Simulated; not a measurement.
# Si4FeLa, PBE with spin-orbit coupling: a self-consistent calculation at fixed positions

Program: an electronic-structure code (development build), plane waves with its own PAW datasets. The cell is a crystal's, with a point defect. It was generated, and needn't be a real material.

## Input

Lengths are in Å, energies in eV and positions fractional. Keys for the starting density, mixing and convergence are left out.

```yaml
crystal:
  lattice:
    - [-0.015598, 4.154731, 0.0116]
    - [4.117177, -0.015598, 0.012069]
    - [2.031406, 2.050937, -6.634845]
  atoms:
    - { symbol: Si, position: [0.324927, 0.388111, 0.161798] }
    - { symbol: Si, position: [0.16547, 0.678786, 0.639665] }
    - { symbol: Si, position: [0.284365, 0.813693, 0.320468] }
    - { symbol: Si, position: [0.59374, 0.626101, 0.824801] }
    - { symbol: Fe, position: [0.95638, 0.983451, 0.017084] }
    - { symbol: La, position: [0.755271, 0.268714, 0.489153] }
kpoints:
  mp_grid: { grid: [5, 5, 3], shift: [0.5, 0.5, 0.0] }
magnetization:
  noncollinear: true
  spin_orbit: true
scf:
  occupations: { method: fermi_dirac }
hamiltonian:
  pseudopotentials: { kind: paw_fr }
  xc: pbe
basis:
  ecutwfc: 420
```

## Result

- Free energy: -13277.1014 eV per cell, -2212.8502 eV per atom (its zero depends on the PAW datasets)
- Energy extrapolated to zero smearing: -13276.9691 eV per cell
- Valence electrons: 43
- k-points at the start of the run: 38
- Spin: spinor wavefunctions, with every site's spin moment under 0.01 μB

Electrons near each atom are the smooth valence density's integral over a sphere (radii in Å: Si 1.40, Fe 1.40, La 1.40). The spheres may overlap, only waves up to 11 Å⁻¹ are summed, and the values aren't ionic charges.

| Atom | Electrons |
|---|---|
| Si 1 | 3.60 |
| Si 2 | 3.68 |
| Si 3 | 3.81 |
| Si 4 | 3.43 |
| Fe 5 | 15.05 |
| La 6 | 8.40 |

Long-wave Fourier components of the smooth valence density, as its integral over the cell times exp(-iG·r), in electrons:

| h k l | d, Å | Re | Im |
|---|---|---|---|
| 0 0 1 | 6.646 | 5.73 | -2.48 |
| 1 0 0 | 3.972 | 10.9 | 5.23 |
| 1 0 1 | 3.959 | 8.53 | -1.87 |
| 0 1 0 | 3.939 | 9.35 | -0.87 |
| 0 1 1 | 3.926 | 10.2 | 2.67 |
| 0 0 2 | 3.323 | 13.9 | -2.38 |
| 1 0 -1 | 3.039 | 10.9 | 0.95 |
| 0 1 -1 | 3.025 | 12.4 | 5.97 |
| 1 0 2 | 3.022 | 10.4 | 4.52 |
| 0 1 2 | 3.007 | 11.0 | -5.26 |
| 1 -1 0 | 2.936 | 7.16 | 1.92 |
| 1 1 1 | 2.913 | 6.80 | 3.16 |
| 1 -1 1 | 2.686 | 15.4 | 1.63 |
| 1 -1 -1 | 2.685 | 14.9 | 3.14 |

A later search on this cell and these settings reached a state 155 meV per atom lower, so the state above isn't the ground state.
